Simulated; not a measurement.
# Ba2BrF2, PBEsol: a self-consistent calculation at fixed positions

Program: an electronic-structure code (development build), plane waves with its own PAW datasets. The cell is a crystal's, with a point defect. It was generated, and needn't be a real material.

## Input

Lengths are in Å, energies in eV and positions fractional. Keys for the starting density, mixing and convergence are left out.

```yaml
crystal:
  lattice:
    - [4.512062, 0.030691, -0.019448]
    - [0.030691, 4.481607, -0.003458]
    - [-0.032101, -0.005709, 7.62536]
  atoms:
    - { symbol: Ba, position: [0.270012, 0.329806, 0.195361] }
    - { symbol: Ba, position: [0.735466, 0.756823, 0.824472] }
    - { symbol: Br, position: [0.271476, 0.30861, 0.643395] }
    - { symbol: F, position: [0.704759, 0.290266, 0.964665] }
    - { symbol: F, position: [0.275716, 0.763514, 0.00278] }
kpoints:
  mp_grid: { grid: [4, 4, 3], shift: [0.5, 0.0, 0.0] }
magnetization:
  spin_polarized: false
scf:
  occupations: { method: fermi_dirac, width: 0.1257 }
  lower_state_search: "off"
hamiltonian:
  pseudopotentials: { kind: paw }
  xc: pbesol
basis:
  ecutwfc: 420
```

## Result

- Free energy: -16071.4225 eV per cell, -3214.2845 eV per atom (its zero depends on the PAW datasets)
- Energy extrapolated to zero smearing: -16071.3719 eV per cell
- Valence electrons: 41
- k-points at the start of the run: 24
- Spin: not polarised

Electrons near each atom are the smooth valence density's integral over a sphere (radii in Å: Ba 1.40, Br 1.40, F 0.96). The spheres may overlap, only waves up to 11 Å⁻¹ are summed, and the values aren't ionic charges.

| Atom | Electrons |
|---|---|
| Ba 1 | 7.34 |
| Ba 2 | 7.40 |
| Br 3 | 6.09 |
| F 4 | 6.71 |
| F 5 | 6.70 |

Long-wave Fourier components of the smooth valence density, as its integral over the cell times exp(-iG·r), in electrons:

| h k l | d, Å | Re | Im |
|---|---|---|---|
| 0 0 1 | 7.625 | 16.0 | 5.82 |
| 1 0 0 | 4.512 | -4.75 | -4.78 |
| 0 1 0 | 4.481 | -5.32 | -3.52 |
| 1 0 -1 | 3.897 | 4.46 | 3.52 |
| 1 0 1 | 3.869 | -9.92 | 2.21 |
| 0 1 -1 | 3.866 | 3.28 | 2.65 |
| 0 1 1 | 3.861 | -4.80 | 4.41 |
| 0 0 2 | 3.813 | 3.94 | -0.70 |
| 1 1 0 | 3.201 | 1.41 | 2.46 |
| 1 -1 0 | 3.158 | -0.17 | 0.16 |
| 1 1 -1 | 2.959 | 8.91 | -0.20 |
| 1 1 1 | 2.944 | 10.6 | -2.59 |
| 1 0 -2 | 2.924 | 8.14 | 0.73 |
| 1 -1 -1 | 2.923 | -10.0 | -3.24 |

This state isn't known to be the ground state.
